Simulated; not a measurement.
# Yb2Zn2Sn2, r2SCAN: a self-consistent calculation at fixed positions

Program: an electronic-structure code (development build), plane waves with its own PAW datasets. The cell is strained, with displaced atoms. It was generated, and needn't be a real material.

## Input

Lengths are in Å, energies in eV and positions fractional. Keys for the starting density, mixing and convergence are left out.

```yaml
crystal:
  lattice:
    - [2.268709, 3.951095, 0.034351]
    - [-2.330193, 3.986592, 0.093657]
    - [-0.095369, 0.118847, 7.504224]
  atoms:
    - { symbol: Yb, position: [0.992163, 0.063447, 0.200315] }
    - { symbol: Yb, position: [0.960549, 0.996986, 0.786174] }
    - { symbol: Zn, position: [0.335173, 0.335586, 0.051236] }
    - { symbol: Zn, position: [0.589933, 0.701564, 0.578898] }
    - { symbol: Sn, position: [0.232333, 0.412273, 0.48765] }
    - { symbol: Sn, position: [0.619997, 0.697176, 0.979751] }
kpoints:
  mp_grid: { grid: [5, 5, 3], shift: [0.0, 0.5, 0.0] }
magnetization:
  spin_polarized: false
scf:
  occupations: { method: fermi_dirac, width: 0.0555 }
  lower_state_search: "off"
hamiltonian:
  pseudopotentials: { kind: paw }
  xc: r2scan
basis:
  ecutwfc: 500
```

## Result

- Free energy: -46342.5886 eV per cell, -7723.7648 eV per atom (its zero depends on the PAW datasets)
- Energy extrapolated to zero smearing: -46342.5774 eV per cell
- Valence electrons: 100
- k-points at the start of the run: 38
- Spin: not polarised

Electrons near each atom are the smooth valence density's integral over a sphere (radii in Å: Yb 1.40, Zn 1.40, Sn 1.40). The spheres may overlap, only waves up to 11 Å⁻¹ are summed, and the values aren't ionic charges.

| Atom | Electrons |
|---|---|
| Yb 1 | 22.15 |
| Yb 2 | 22.15 |
| Zn 3 | 11.45 |
| Zn 4 | 11.29 |
| Sn 5 | 12.33 |
| Sn 6 | 12.57 |

Long-wave Fourier components of the smooth valence density, as its integral over the cell times exp(-iG·r), in electrons:

| h k l | d, Å | Re | Im |
|---|---|---|---|
| 0 0 1 | 7.500 | 12.5 | 2.92 |
| 0 1 0 | 4.004 | 16.6 | -1.79 |
| 1 1 0 | 3.967 | 18.5 | -3.60 |
| 1 0 0 | 3.952 | 17.8 | -0.71 |
| 0 0 2 | 3.750 | 0.19 | -12.3 |
| 0 1 1 | 3.589 | -3.17 | -1.41 |
| 1 1 1 | 3.553 | 6.99 | -0.11 |
| 1 0 -1 | 3.505 | 13.9 | 8.24 |
| 1 0 1 | 3.488 | -5.71 | 1.72 |
| 0 1 -1 | 3.478 | 27.0 | -5.87 |
| 1 1 -1 | 3.462 | 10.9 | -2.12 |
| 0 1 2 | 2.790 | -42.0 | 7.72 |
| 1 1 2 | 2.769 | -43.6 | 1.75 |
| 1 0 -2 | 2.728 | -35.5 | -13.9 |

This state isn't known to be the ground state.
